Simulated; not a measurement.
# CrCo2Al, PBE: a self-consistent calculation at fixed positions

Program: an electronic-structure code (development build), plane waves with its own PAW datasets. The cell is a known structure type with other elements put in, at an estimated volume. It was generated, and needn't be a real material.

## Input

Lengths are in Å, energies in eV and positions fractional. Keys for the starting density, mixing and convergence are left out.

```yaml
crystal:
  lattice:
    - [3.65113816, 0.0, 0.0]
    - [0.0, 3.65113816, 0.0]
    - [0.0, 0.0, 3.65113816]
  atoms:
    - { symbol: Cr, position: [0.0, 0.0, 0.0], spin: 1.98, spin_axis: [0.87496, -0.32685, -0.35722] }
    - { symbol: Co, position: [0.0, 0.5, 0.5], spin: 1.98, spin_axis: [0.10897, -0.16708, -0.9799] }
    - { symbol: Co, position: [0.5, 0.0, 0.5], spin: 1.98, spin_axis: [-0.76599, 0.15976, -0.62268] }
    - { symbol: Al, position: [0.5, 0.5, 0.0] }
kpoints:
  mp_grid: { grid: [5, 5, 5], shift: [0.0, 0.0, 0.0] }
magnetization:
  noncollinear: true
  spin_orbit: false
scf:
  occupations: { method: methfessel_paxton, width: 0.2451 }
hamiltonian:
  pseudopotentials: { kind: paw }
  xc: pbe
basis:
  ecutwfc: 420
```

## Result

The moments were held by a constraint that the input above leaves out: spin_locking {"lock_directions": true}.

- Free energy: -14167.7141 eV per cell, -3541.9285 eV per atom (its zero depends on the PAW datasets)
- Energy extrapolated to zero smearing: -14167.7132 eV per cell
- Valence electrons: 51
- k-points at the start of the run: 27
- Spin: spinor wavefunctions
- Total spin moment of the cell: about (2.0, -0.8, -1.3) μB

Electrons near each atom are the smooth valence density's integral over a sphere (radii in Å: Cr 1.40, Co 1.39, Al 1.40). The spheres may overlap, only waves up to 11 Å⁻¹ are summed, and the values aren't ionic charges. The spin moments are the program's own, under a smooth weight round each atom that overlaps its neighbours', so an atom can show some of a neighbour's spin and they needn't add up to the total.

| Atom | Electrons | Spin moment (x, y, z), μB |
|---|---|---|
| Cr 1 | 13.69 | 1.75, -0.66, -0.72 |
| Co 2 | 16.90 | 0.08, -0.08, -0.44 |
| Co 3 | 16.91 | 0.03, -0.01, -0.01 |
| Al 4 | 2.69 | 0.02, -0.01, -0.01 |

Long-wave Fourier components of the smooth valence density, as the integral over the cell of the density times exp(-iG·r), in electrons:

| h k l | d, Å | Re | Im |
|---|---|---|---|
| 0 0 1 | 3.651 | -16.0 | 0.00 |
| 0 1 0 | 3.651 | 9.53 | 0.00 |
| 1 0 0 | 3.651 | 9.52 | 0.00 |
| 0 1 1 | 2.582 | 8.16 | 0.00 |
| 0 1 -1 | 2.582 | 8.16 | 0.00 |
| 1 0 1 | 2.582 | 8.17 | 0.00 |
| 1 0 -1 | 2.582 | 8.17 | 0.00 |
| 1 1 0 | 2.582 | -14.5 | 0.00 |
| 1 -1 0 | 2.582 | -14.5 | 0.00 |
| 1 1 1 | 2.108 | 26.8 | 0.00 |
| 1 1 -1 | 2.108 | 26.8 | 0.00 |
| 1 -1 1 | 2.108 | 26.8 | 0.00 |
| 1 -1 -1 | 2.108 | 26.8 | 0.00 |
| 0 0 2 | 1.826 | 23.3 | 0.00 |
